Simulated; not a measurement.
# Hf, PBE: a self-consistent calculation at fixed positions

Program: an electronic-structure code (development build), plane waves with its own PAW datasets. The system is an isolated atom, molecule or cluster in a periodic box.

## Input

Lengths are in Å, energies in eV and positions fractional. Keys for the starting density, mixing and convergence are left out.

```yaml
crystal:
  lattice:
    - [8.72135, 0.0, 0.0]
    - [0.0, 8.72135, 0.0]
    - [0.0, 0.0, 8.72135]
  atoms:
    - { symbol: Hf, position: [0.5, 0.5, 0.5], spin: 2.0 }
kpoints:
  mp_grid: { grid: [1, 1, 1], shift: [0.0, 0.0, 0.0] }
magnetization:
  spin_polarized: true
scf:
  occupations: { method: gaussian, width: 0.1451 }
hamiltonian:
  pseudopotentials: { kind: paw }
  xc: pbe
basis:
  ecutwfc: 420
```

## Result

- Free energy: -15715.0192 eV per cell, -15715.0192 eV per atom (its zero depends on the PAW datasets)
- Energy extrapolated to zero smearing: -15715.0184 eV per cell
- Valence electrons: 26
- k-points at the start of the run: 1
- Spin: collinear
- Total spin moment of the cell: about 2.0 μB

Electrons near each atom are the smooth valence density's integral over a sphere (radii in Å: Hf 1.40). The spheres may overlap, only waves up to 11 Å⁻¹ are summed, and the values aren't ionic charges. The spin moments are the program's own, from other spheres that don't overlap.

| Atom | Electrons | Spin moment, μB |
|---|---|---|
| Hf 1 | 23.68 | 2.00 |

Long-wave Fourier components of the smooth valence density, as its integral over the cell times exp(-iG·r), in electrons:

| h k l | d, Å | Re | Im |
|---|---|---|---|
| 0 0 1 | 8.721 | -24.4 | 0.00 |
| 0 1 0 | 8.721 | -24.4 | 0.00 |
| 1 0 0 | 8.721 | -24.4 | 0.00 |
| 0 1 1 | 6.167 | 23.0 | 0.00 |
| 0 1 -1 | 6.167 | 23.0 | 0.00 |
| 1 0 1 | 6.167 | 23.0 | 0.00 |
| 1 0 -1 | 6.167 | 23.0 | 0.00 |
| 1 1 0 | 6.167 | 23.0 | 0.00 |
| 1 -1 0 | 6.167 | 23.0 | 0.00 |
| 1 1 1 | 5.035 | -21.9 | 0.00 |
| 1 1 -1 | 5.035 | -21.9 | 0.00 |
| 1 -1 1 | 5.035 | -21.9 | 0.00 |
| 1 -1 -1 | 5.035 | -21.9 | 0.00 |
| 0 0 2 | 4.361 | 21.0 | 0.00 |

This state isn't known to be the ground state.
